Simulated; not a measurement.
# Mn2Fe4O8, r2SCAN: a self-consistent calculation at fixed positions

Program: an electronic-structure code (development build), plane waves with its own PAW datasets. The cell is a slab in vacuum. It was generated, and needn't be a real material.

## Input

Lengths are in Å, energies in eV and positions fractional. Keys for the starting density, mixing and convergence are left out.

```yaml
crystal:
  lattice:
    - [5.974156, 0.0, 0.0]
    - [0.019928, 6.012977, 0.0]
    - [0.0, 0.0, 20.28196935]
  atoms:
    - { symbol: Mn, position: [0.432359, 0.573304, 0.58090855] }
    - { symbol: Mn, position: [0.447086, 0.06957, 0.47629769] }
    - { symbol: Fe, position: [0.69149, 0.565928, 0.42250202] }
    - { symbol: Fe, position: [0.943779, 0.319178, 0.5273649] }
    - { symbol: Fe, position: [0.93267, 0.819904, 0.52734453] }
    - { symbol: Fe, position: [0.181871, 0.564611, 0.41909145] }
    - { symbol: O, position: [0.682205, 0.065972, 0.52899699] }
    - { symbol: O, position: [0.933117, 0.814487, 0.4222666] }
    - { symbol: O, position: [0.439967, 0.81481, 0.4250275] }
    - { symbol: O, position: [0.689524, 0.577935, 0.53090978] }
    - { symbol: O, position: [0.441619, 0.311195, 0.42231037] }
    - { symbol: O, position: [0.183325, 0.565439, 0.52707138] }
    - { symbol: O, position: [0.188498, 0.08371, 0.52561736] }
    - { symbol: O, position: [0.93311, 0.31349, 0.4241809] }
kpoints:
  mp_grid: { grid: [3, 3, 1], shift: [0.5, 0.5, 0.0] }
magnetization:
  spin_polarized: false
scf:
  occupations: { method: fermi_dirac }
  lower_state_search: "off"
hamiltonian:
  pseudopotentials: { kind: paw }
  xc: r2scan
efield:
  axis: 3
  dipole_correction: true
basis:
  ecutwfc: 500
```

## Result

- Free energy: -30281.5199 eV per cell, -2162.9657 eV per atom (its zero depends on the PAW datasets)
- Energy extrapolated to zero smearing: -30281.1887 eV per cell
- Valence electrons: 142
- k-points at the start of the run: 5
- Spin: not polarised

Electrons near each atom are the smooth valence density's integral over a sphere (radii in Å: Mn 1.40, Fe 1.40, O 0.95). The spheres may overlap, only waves up to 11 Å⁻¹ are summed, and the values aren't ionic charges.

| Atom | Electrons |
|---|---|
| Mn 1 | 14.61 |
| Mn 2 | 15.67 |
| Fe 3 | 15.34 |
| Fe 4 | 15.46 |
| Fe 5 | 15.39 |
| Fe 6 | 15.25 |
| O 7 | 5.64 |
| O 8 | 5.47 |
| O 9 | 5.58 |
| O 10 | 5.65 |
| O 11 | 5.59 |
| O 12 | 5.65 |
| O 13 | 5.60 |
| O 14 | 5.48 |

Long-wave Fourier components of the smooth valence density, as the integral over the cell of the density times exp(-iG·r), in electrons:

| h k l | d, Å | Re | Im |
|---|---|---|---|
| 0 0 1 | 20.282 | -131 | -11.6 |
| 0 0 2 | 10.141 | 103 | 18.7 |
| 0 0 3 | 6.761 | -63.5 | -18.3 |
| 0 1 0 | 6.013 | -25.8 | 11.3 |
| 1 0 0 | 5.974 | 2.51 | 1.88 |
| 0 1 1 | 5.765 | 22.8 | -4.60 |
| 0 1 -1 | 5.765 | 19.6 | -13.9 |
| 1 0 1 | 5.731 | -3.52 | -2.56 |
| 1 0 -1 | 5.731 | -3.81 | -2.32 |
| 0 1 2 | 5.172 | -11.5 | -4.06 |
| 0 1 -2 | 5.172 | -6.17 | 11.4 |
| 1 0 2 | 5.147 | 6.91 | 2.59 |
| 1 0 -2 | 5.147 | 6.46 | 5.11 |
| 0 0 4 | 5.071 | 24.1 | 9.76 |

This state isn't known to be the ground state. Spin polarisation was switched off, and a magnetic state may lie much lower.
